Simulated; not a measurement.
# OsO2K2Cl4, PBE: a self-consistent calculation at fixed positions

Program: an electronic-structure code (development build), plane waves with its own PAW datasets. The cell matches entry 1010629 of the Crystallography Open Database, at 1.004 times its volume per atom.

## Input

Lengths are in Å, energies in eV and positions fractional. Keys for the starting density, mixing and convergence are left out.

```yaml
crystal:
  lattice:
    - [-3.499617, 3.499617, 4.380779]
    - [3.499617, -3.499617, 4.380779]
    - [3.499617, 3.499617, -4.380779]
  atoms:
    - { symbol: Os, position: [0.0, 0.0, 0.0] }
    - { symbol: O, position: [0.212, 0.212, 0.0] }
    - { symbol: O, position: [0.788, 0.788, 0.0] }
    - { symbol: K, position: [0.75, 0.25, 0.5] }
    - { symbol: K, position: [0.25, 0.75, 0.5] }
    - { symbol: Cl, position: [0.23, 0.23, 0.46] }
    - { symbol: Cl, position: [0.23, 0.77, 0.0] }
    - { symbol: Cl, position: [0.77, 0.77, 0.54] }
    - { symbol: Cl, position: [0.77, 0.23, 0.0] }
kpoints:
  mp_grid: { grid: [4, 4, 4], shift: [0.0, 0.0, 0.0] }
magnetization:
  spin_polarized: false
scf:
  occupations: { method: fermi_dirac }
  lower_state_search: "off"
hamiltonian:
  pseudopotentials: { kind: paw }
  xc: pbe
basis:
  ecutwfc: 420
```

## Result

- Free energy: -19918.8616 eV per cell, -2213.2068 eV per atom (its zero depends on the PAW datasets)
- Energy extrapolated to zero smearing: -19918.8542 eV per cell
- Valence electrons: 74
- k-points at the start of the run: 13
- Spin: not polarised

Electrons near each atom are the smooth valence density's integral over a sphere (radii in Å: Os 1.40, O 0.95, K 1.40, Cl 1.28). The spheres may overlap, only waves up to 11 Å⁻¹ are summed, and the values aren't ionic charges.

| Atom | Electrons |
|---|---|
| Os 1 | 15.56 |
| O 2 | 5.53 |
| O 3 | 5.53 |
| K 4 | 7.80 |
| K 5 | 7.80 |
| Cl 6 | 6.33 |
| Cl 7 | 6.33 |
| Cl 8 | 6.33 |
| Cl 9 | 6.33 |

Long-wave Fourier components of the smooth valence density, as its integral over the cell times exp(-iG·r), in electrons:

| h k l | d, Å | Re | Im |
|---|---|---|---|
| 0 1 0 | 5.468 | 18.5 | 0.00 |
| 0 1 -1 | 5.468 | 18.5 | 0.00 |
| 1 0 0 | 5.468 | 18.5 | 0.00 |
| 1 0 -1 | 5.468 | 18.5 | 0.00 |
| 0 0 1 | 4.949 | 9.84 | 0.00 |
| 1 -1 0 | 4.949 | 9.84 | 0.00 |
| 1 1 -1 | 4.381 | 9.86 | 0.00 |
| 1 -1 1 | 3.500 | 14.7 | 0.00 |
| 1 -1 -1 | 3.500 | 14.7 | 0.00 |
| 0 2 -1 | 3.280 | 12.4 | 0.00 |
| 1 1 0 | 3.280 | 12.4 | 0.00 |
| 1 1 -2 | 3.280 | 12.4 | 0.00 |
| 2 0 -1 | 3.280 | 12.4 | 0.00 |
| 0 1 1 | 2.948 | 9.00 | 0.00 |

This state isn't known to be the ground state.
